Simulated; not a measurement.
# Eu8H16, a composed functional: a self-consistent calculation at fixed positions

Program: an electronic-structure code (development build), plane waves with its own PAW datasets. The cell is a slab in vacuum. It was generated, and needn't be a real material.

## Input

Lengths are in Å, energies in eV and positions fractional. Keys for the starting density, mixing and convergence are left out.

```yaml
crystal:
  lattice:
    - [3.726533, 0.0, 0.0]
    - [-0.103575, -6.271324, 0.0]
    - [0.0, 0.0, 30.281262]
  atoms:
    - { symbol: Eu, position: [0.294174, 0.224214, 0.160848] }
    - { symbol: Eu, position: [0.415063, 0.182602, 0.388571] }
    - { symbol: Eu, position: [0.798928, 0.270741, 0.031279] }
    - { symbol: Eu, position: [0.884226, 0.191697, 0.275583] }
    - { symbol: Eu, position: [0.38457, 0.740469, 0.080243] }
    - { symbol: Eu, position: [0.274338, 0.74054, 0.319998] }
    - { symbol: Eu, position: [0.898663, 0.685156, 0.203418] }
    - { symbol: Eu, position: [0.909196, 0.649342, 0.447854] }
    - { symbol: H, position: [0.411045, 0.008465, 0.219819] }
    - { symbol: H, position: [0.416562, 0.957158, 0.458936] }
    - { symbol: H, position: [0.847176, 0.415555, 0.106518] }
    - { symbol: H, position: [0.85018, 0.474486, 0.347211] }
    - { symbol: H, position: [0.255149, 0.508877, 0.022802] }
    - { symbol: H, position: [0.383601, 0.499649, 0.251537] }
    - { symbol: H, position: [0.822118, 0.936321, 0.131949] }
    - { symbol: H, position: [0.850643, 0.958692, 0.368186] }
    - { symbol: H, position: [0.240685, 0.171427, 0.073884] }
    - { symbol: H, position: [0.327941, 0.144027, 0.300469] }
    - { symbol: H, position: [0.806528, 0.295941, 0.197429] }
    - { symbol: H, position: [0.952525, 0.269123, 0.436361] }
    - { symbol: H, position: [0.275418, 0.557558, 0.158231] }
    - { symbol: H, position: [0.388042, 0.581171, 0.395909] }
    - { symbol: H, position: [0.799093, 0.870507, 0.047653] }
    - { symbol: H, position: [0.833996, 0.792039, 0.285491] }
kpoints:
  mp_grid: { grid: [5, 3, 1], shift: [0.0, 0.5, 0.0] }
magnetization:
  spin_polarized: false
scf:
  occupations: { method: fermi_dirac }
  lower_state_search: standard
hamiltonian:
  pseudopotentials: { kind: paw }
  xc: { exchange: r2scan, correlation: pbesol }
basis:
  ecutwfc: 500
```

## Result

- Free energy: -70540.4145 eV per cell, -2939.1839 eV per atom (its zero depends on the PAW datasets)
- Energy extrapolated to zero smearing: -70539.8438 eV per cell
- Valence electrons: 152
- k-points at the start of the run: 8
- Spin: not polarised

Electrons near each atom are the smooth valence density's integral over a sphere (radii in Å: Eu 1.40, H 0.66). The spheres may overlap, only waves up to 11 Å⁻¹ are summed, and the values aren't ionic charges.

| Atom | Electrons |
|---|---|
| Eu 1 | 14.75 |
| Eu 2 | 14.68 |
| Eu 3 | 14.71 |
| Eu 4 | 14.82 |
| Eu 5 | 14.71 |
| Eu 6 | 14.77 |
| Eu 7 | 14.72 |
| Eu 8 | 14.66 |
| H 9 | 0.63 |
| H 10 | 0.60 |
| H 11 | 0.61 |
| H 12 | 0.61 |
| H 13 | 0.67 |
| H 14 | 0.62 |
| H 15 | 0.61 |
| H 16 | 0.64 |
| H 17 | 0.66 |
| H 18 | 0.75 |
| H 19 | 0.70 |
| H 20 | 0.65 |
| H 21 | 0.71 |
| H 22 | 0.65 |
| H 23 | 0.69 |
| H 24 | 0.72 |

Long-wave Fourier components of the smooth valence density, as its integral over the cell times exp(-iG·r), in electrons:

| h k l | d, Å | Re | Im |
|---|---|---|---|
| 0 0 1 | 30.281 | 7.27 | -101 |
| 0 0 2 | 15.141 | -8.09 | -0.36 |
| 0 0 3 | 10.094 | 8.75 | -28.8 |
| 0 0 4 | 7.570 | -1.30 | -3.35 |
| 0 1 0 | 6.271 | -4.41 | -2.35 |
| 0 1 1 | 6.141 | -1.76 | -10.7 |
| 0 1 -1 | 6.141 | 0.02 | -8.98 |
| 0 0 5 | 6.056 | 8.11 | -21.4 |
| 0 1 2 | 5.794 | -8.33 | 4.49 |
| 0 1 -2 | 5.794 | -7.40 | -3.87 |
| 0 1 3 | 5.327 | 11.0 | -6.39 |
| 0 1 -3 | 5.327 | 6.02 | -14.6 |
| 0 0 6 | 5.047 | -1.45 | -6.38 |
| 0 1 4 | 4.829 | -4.81 | -9.61 |

This state isn't known to be the ground state.
